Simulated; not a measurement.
# Cr2NiTeO6, a composed functional: a self-consistent calculation at fixed positions

Program: an electronic-structure code (development build), plane waves with its own PAW datasets. The cell is a known structure type with other elements put in, at an estimated volume. It was generated, and needn't be a real material.

## Input

Lengths are in Å, energies in eV and positions fractional. Keys for the starting density, mixing and convergence are left out.

```yaml
crystal:
  lattice:
    - [0.0, 3.6494594, 3.6494594]
    - [3.6494594, 0.0, 3.6494594]
    - [3.6494594, 3.6494594, 0.0]
  atoms:
    - { symbol: Cr, position: [0.25, 0.25, 0.25] }
    - { symbol: Cr, position: [0.75, 0.75, 0.75] }
    - { symbol: Ni, position: [0.0, 0.0, 0.0] }
    - { symbol: Te, position: [0.5, 0.5, 0.5] }
    - { symbol: O, position: [0.73545, 0.26455, 0.26455] }
    - { symbol: O, position: [0.26455, 0.73545, 0.26455] }
    - { symbol: O, position: [0.26455, 0.73545, 0.73545] }
    - { symbol: O, position: [0.73545, 0.26455, 0.73545] }
    - { symbol: O, position: [0.26455, 0.26455, 0.73545] }
    - { symbol: O, position: [0.73545, 0.73545, 0.26455] }
kpoints:
  mp_grid: { grid: [4, 4, 4], shift: [0.0, 0.0, 0.0] }
magnetization:
  spin_polarized: false
scf:
  occupations: { method: fermi_dirac }
  lower_state_search: "off"
hamiltonian:
  pseudopotentials: { kind: paw }
  xc: { exchange: r2scan, correlation: pbe }
basis:
  ecutwfc: 500
```

## Result

- Free energy: -22997.7921 eV per cell, -2299.7792 eV per atom (its zero depends on the PAW datasets)
- Energy extrapolated to zero smearing: -22997.7036 eV per cell
- Valence electrons: 98
- k-points at the start of the run: 8
- Spin: not polarised

Electrons near each atom are the smooth valence density's integral over a sphere (radii in Å: Cr 1.40, Ni 1.38, Te 1.40, O 0.95). The spheres may overlap, only waves up to 11 Å⁻¹ are summed, and the values aren't ionic charges.

| Atom | Electrons |
|---|---|
| Cr 1 | 12.65 |
| Cr 2 | 12.65 |
| Ni 3 | 18.52 |
| Te 4 | 18.41 |
| O 5 | 6.02 |
| O 6 | 6.02 |
| O 7 | 6.02 |
| O 8 | 6.02 |
| O 9 | 6.02 |
| O 10 | 6.02 |

Long-wave Fourier components of the smooth valence density, as its integral over the cell times exp(-iG·r), in electrons:

| h k l | d, Å | Re | Im |
|---|---|---|---|
| 0 1 0 | 4.214 | 0.87 | 0.00 |
| 1 0 0 | 4.214 | 0.87 | 0.00 |
| 0 0 1 | 4.214 | 0.87 | 0.00 |
| 1 1 1 | 4.214 | 0.87 | 0.00 |
| 1 1 0 | 3.650 | 14.6 | 0.00 |
| 0 1 1 | 3.650 | 14.6 | 0.00 |
| 1 0 1 | 3.650 | 14.6 | 0.00 |
| 1 -1 0 | 2.581 | 29.4 | 0.00 |
| 0 1 -1 | 2.581 | 29.4 | 0.00 |
| 1 0 -1 | 2.581 | 29.4 | 0.00 |
| 1 2 1 | 2.581 | 29.4 | 0.00 |
| 2 1 1 | 2.581 | 29.4 | 0.00 |
| 1 1 2 | 2.581 | 29.4 | 0.00 |
| 1 2 0 | 2.201 | 5.13 | 0.00 |

This state isn't known to be the ground state.
